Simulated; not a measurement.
# Au8Sn2Mg2, r2SCAN: a self-consistent calculation at fixed positions

Program: an electronic-structure code (development build), plane waves with its own PAW datasets. The cell is a slab in vacuum. It was generated, and needn't be a real material.

## Input

Lengths are in Å, energies in eV and positions fractional. Keys for the starting density, mixing and convergence are left out.

```yaml
crystal:
  lattice:
    - [5.330984, 0.0, 0.0]
    - [2.680235, -4.566832, 0.0]
    - [0.0, 0.0, 24.14191644]
  atoms:
    - { symbol: Au, position: [0.890017, 0.880456, 0.48966578] }
    - { symbol: Au, position: [0.221663, 0.222999, 0.64791528] }
    - { symbol: Au, position: [0.643295, 0.776551, 0.39909201] }
    - { symbol: Au, position: [0.972896, 0.105664, 0.54994533] }
    - { symbol: Au, position: [0.393752, 0.854198, 0.4824126] }
    - { symbol: Au, position: [0.651091, 0.263367, 0.64669188] }
    - { symbol: Au, position: [0.88587, 0.384374, 0.47346197] }
    - { symbol: Au, position: [0.291586, 0.688707, 0.64640286] }
    - { symbol: Sn, position: [0.013937, 0.097085, 0.35208473] }
    - { symbol: Sn, position: [0.422553, 0.307204, 0.54927935] }
    - { symbol: Mg, position: [0.465749, 0.339794, 0.39915088] }
    - { symbol: Mg, position: [0.744086, 0.765013, 0.58128021] }
kpoints:
  mp_grid: { grid: [4, 4, 1], shift: [0.5, 0.0, 0.0] }
magnetization:
  spin_polarized: false
scf:
  occupations: { method: fermi_dirac }
  lower_state_search: "off"
hamiltonian:
  pseudopotentials: { kind: paw }
  xc: r2scan
efield:
  axis: 3
  dipole_correction: true
basis:
  ecutwfc: 500
```

## Result

- Free energy: -121224.4885 eV per cell, -10102.0407 eV per atom (its zero depends on the PAW datasets)
- Energy extrapolated to zero smearing: -121224.4033 eV per cell
- Valence electrons: 200
- k-points at the start of the run: 8
- Spin: not polarised

Electrons near each atom are the smooth valence density's integral over a sphere (radii in Å: Au 1.40, Sn 1.40, Mg 1.40). The spheres may overlap, only waves up to 11 Å⁻¹ are summed, and the values aren't ionic charges.

| Atom | Electrons |
|---|---|
| Au 1 | 18.86 |
| Au 2 | 18.09 |
| Au 3 | 18.15 |
| Au 4 | 19.11 |
| Au 5 | 18.39 |
| Au 6 | 18.66 |
| Au 7 | 18.46 |
| Au 8 | 18.50 |
| Sn 9 | 12.06 |
| Sn 10 | 12.49 |
| Mg 11 | 8.85 |
| Mg 12 | 9.09 |

Long-wave Fourier components of the smooth valence density, as its integral over the cell times exp(-iG·r), in electrons:

| h k l | d, Å | Re | Im |
|---|---|---|---|
| 0 0 1 | 24.142 | -161 | 25.4 |
| 0 0 2 | 12.071 | 73.8 | -27.8 |
| 0 0 3 | 8.047 | 2.24 | 5.34 |
| 0 0 4 | 6.035 | -24.2 | 21.1 |
| 0 0 5 | 4.828 | -2.69 | -28.3 |
| 1 1 0 | 4.611 | 15.6 | -13.5 |
| 1 0 0 | 4.598 | -0.50 | 8.13 |
| 0 1 0 | 4.567 | 20.6 | -12.9 |
| 1 1 1 | 4.529 | -22.6 | 22.9 |
| 1 1 -1 | 4.529 | 3.90 | 1.82 |
| 1 0 1 | 4.516 | 14.9 | -18.2 |
| 1 0 -1 | 4.516 | -19.4 | -6.45 |
| 0 1 1 | 4.487 | -3.65 | -0.75 |
| 0 1 -1 | 4.487 | -33.5 | 11.9 |

This state isn't known to be the ground state.
